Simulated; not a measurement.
# Fe2Ti2O6, PBE: a self-consistent calculation at fixed positions

Program: an electronic-structure code (development build), plane waves with its own PAW datasets. The cell is strained, with displaced atoms. It was generated, and needn't be a real material.

## Input

Lengths are in Å, energies in eV and positions fractional. Keys for the starting density, mixing and convergence are left out.

```yaml
crystal:
  lattice:
    - [2.587362, 4.403849, -0.004252]
    - [-2.566377, 4.391733, -0.039841]
    - [0.024866, -2.954651, 4.612684]
  atoms:
    - { symbol: Fe, position: [0.283859, 0.313211, 0.868777] }
    - { symbol: Fe, position: [0.77905, 0.793685, 0.360823] }
    - { symbol: Ti, position: [0.977645, 0.022963, 0.997279] }
    - { symbol: Ti, position: [0.483978, 0.481082, 0.474863] }
    - { symbol: O, position: [0.134964, 0.396225, 0.235205] }
    - { symbol: O, position: [0.717414, 0.114524, 0.201449] }
    - { symbol: O, position: [0.351957, 0.674607, 0.173388] }
    - { symbol: O, position: [0.20093, 0.856062, 0.682253] }
    - { symbol: O, position: [0.860227, 0.622725, 0.707917] }
    - { symbol: O, position: [0.611168, 0.225163, 0.695398] }
kpoints:
  mp_grid: { grid: [4, 4, 4], shift: [0.5, 0.0, 0.5] }
magnetization:
  spin_polarized: false
scf:
  occupations: { method: fermi_dirac }
  lower_state_search: "off"
hamiltonian:
  pseudopotentials: { kind: paw }
  xc: pbe
basis:
  ecutwfc: 420
```

## Result

- Free energy: -17368.6708 eV per cell, -1736.8671 eV per atom (its zero depends on the PAW datasets)
- Energy extrapolated to zero smearing: -17368.5895 eV per cell
- Valence electrons: 92
- k-points at the start of the run: 32
- Spin: not polarised

Electrons near each atom are the smooth valence density's integral over a sphere (radii in Å: Fe 1.40, Ti 1.40, O 0.95). The spheres may overlap, only waves up to 11 Å⁻¹ are summed, and the values aren't ionic charges.

| Atom | Electrons |
|---|---|
| Fe 1 | 15.91 |
| Fe 2 | 15.68 |
| Ti 3 | 11.54 |
| Ti 4 | 12.40 |
| O 5 | 5.79 |
| O 6 | 5.74 |
| O 7 | 5.73 |
| O 8 | 5.67 |
| O 9 | 5.67 |
| O 10 | 5.73 |

Long-wave Fourier components of the smooth valence density, as its integral over the cell times exp(-iG·r), in electrons:

| h k l | d, Å | Re | Im |
|---|---|---|---|
| 0 0 1 | 4.598 | -0.23 | -1.79 |
| 1 0 0 | 4.249 | -0.26 | -0.17 |
| 0 1 0 | 4.203 | -3.89 | -1.09 |
| 1 1 -1 | 4.202 | -0.14 | -0.07 |
| 0 1 -1 | 3.761 | -3.21 | -13.7 |
| 1 0 -1 | 3.731 | -1.88 | -14.1 |
| 1 1 0 | 3.691 | -0.46 | 20.9 |
| 1 0 1 | 2.736 | 20.5 | -14.1 |
| 1 1 -2 | 2.727 | 23.1 | 17.3 |
| 0 1 1 | 2.700 | 18.8 | -15.5 |
| 1 -1 0 | 2.577 | 22.8 | 4.62 |
| 2 1 -1 | 2.554 | 22.1 | 1.62 |
| 1 2 -1 | 2.543 | 21.8 | -3.81 |
| 0 1 -2 | 2.361 | 0.01 | 1.73 |

This state isn't known to be the ground state.
